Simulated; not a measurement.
# YGa2, a composed functional: a self-consistent calculation at fixed positions

Program: an electronic-structure code (development build), plane waves with its own PAW datasets. The cell is a known structure type with other elements put in, at an estimated volume. It was generated, and needn't be a real material.

## Input

Lengths are in Å, energies in eV and positions fractional. Keys for the starting density, mixing and convergence are left out.

```yaml
crystal:
  lattice:
    - [4.2817, 0.0, 0.0]
    - [-2.14085, 3.708065, 0.0]
    - [0.0, 0.0, 4.121456]
  atoms:
    - { symbol: "Y", position: [0.0, 0.0, 0.0] }
    - { symbol: Ga, position: [0.3333, 0.6667, 0.5] }
    - { symbol: Ga, position: [0.6666, 0.3333, 0.5] }
kpoints:
  mp_grid: { grid: [3, 3, 3], shift: [0, 0, 0] }
magnetization:
  spin_polarized: false
scf:
  occupations: { method: fermi_dirac }
hamiltonian:
  pseudopotentials: { kind: paw }
  xc:
    exchange: pbe
    correlation: pbe
    exx: [{ coeff: 0.269, omega: 1.003 }, { coeff: 0.083 }]
basis:
  ecutwfc: 420
```

## Result

The hybrid ran on the mesh above. Its free energy and density were then corrected to a 5×5×5 mesh, by adding the change that a PBE run showed between the two meshes.

- Free energy: -11419.6381 eV per cell, -3806.5460 eV per atom (its zero depends on the PAW datasets)
- Valence electrons: 37
- k-points at the start of the run: 8
- Spin: not polarised

Electrons near each atom are the smooth valence density's integral over a sphere (radii in Å: Y 1.40, Ga 1.40). The spheres may overlap, only waves up to 11 Å⁻¹ are summed, and the values aren't ionic charges.

| Atom | Electrons |
|---|---|
| Y 1 | 8.77 |
| Ga 2 | 12.22 |
| Ga 3 | 12.22 |

Long-wave Fourier components of the smooth valence density, as its integral over the cell times exp(-iG·r), in electrons:

| h k l | d, Å | Re | Im |
|---|---|---|---|
| 0 0 1 | 4.122 | -14.0 | 0.00 |
| 0 1 0 | 3.708 | -3.71 | 0.00 |
| 1 0 0 | 3.708 | -3.71 | 0.00 |
| 1 -1 0 | 3.708 | -3.71 | 0.00 |
| 0 1 1 | 2.757 | 13.3 | 0.00 |
| 0 1 -1 | 2.757 | 13.3 | 0.00 |
| 1 0 1 | 2.757 | 13.3 | 0.00 |
| 1 0 -1 | 2.757 | 13.3 | 0.00 |
| 1 -1 1 | 2.757 | 13.3 | 0.00 |
| 1 -1 -1 | 2.757 | 13.3 | 0.00 |
| 1 1 0 | 2.141 | 17.8 | 0.00 |
| 1 -2 0 | 2.141 | 17.8 | 0.00 |
| 2 -1 0 | 2.141 | 17.8 | 0.01 |
| 0 0 2 | 2.061 | 17.2 | 0.00 |

This state isn't known to be the ground state.
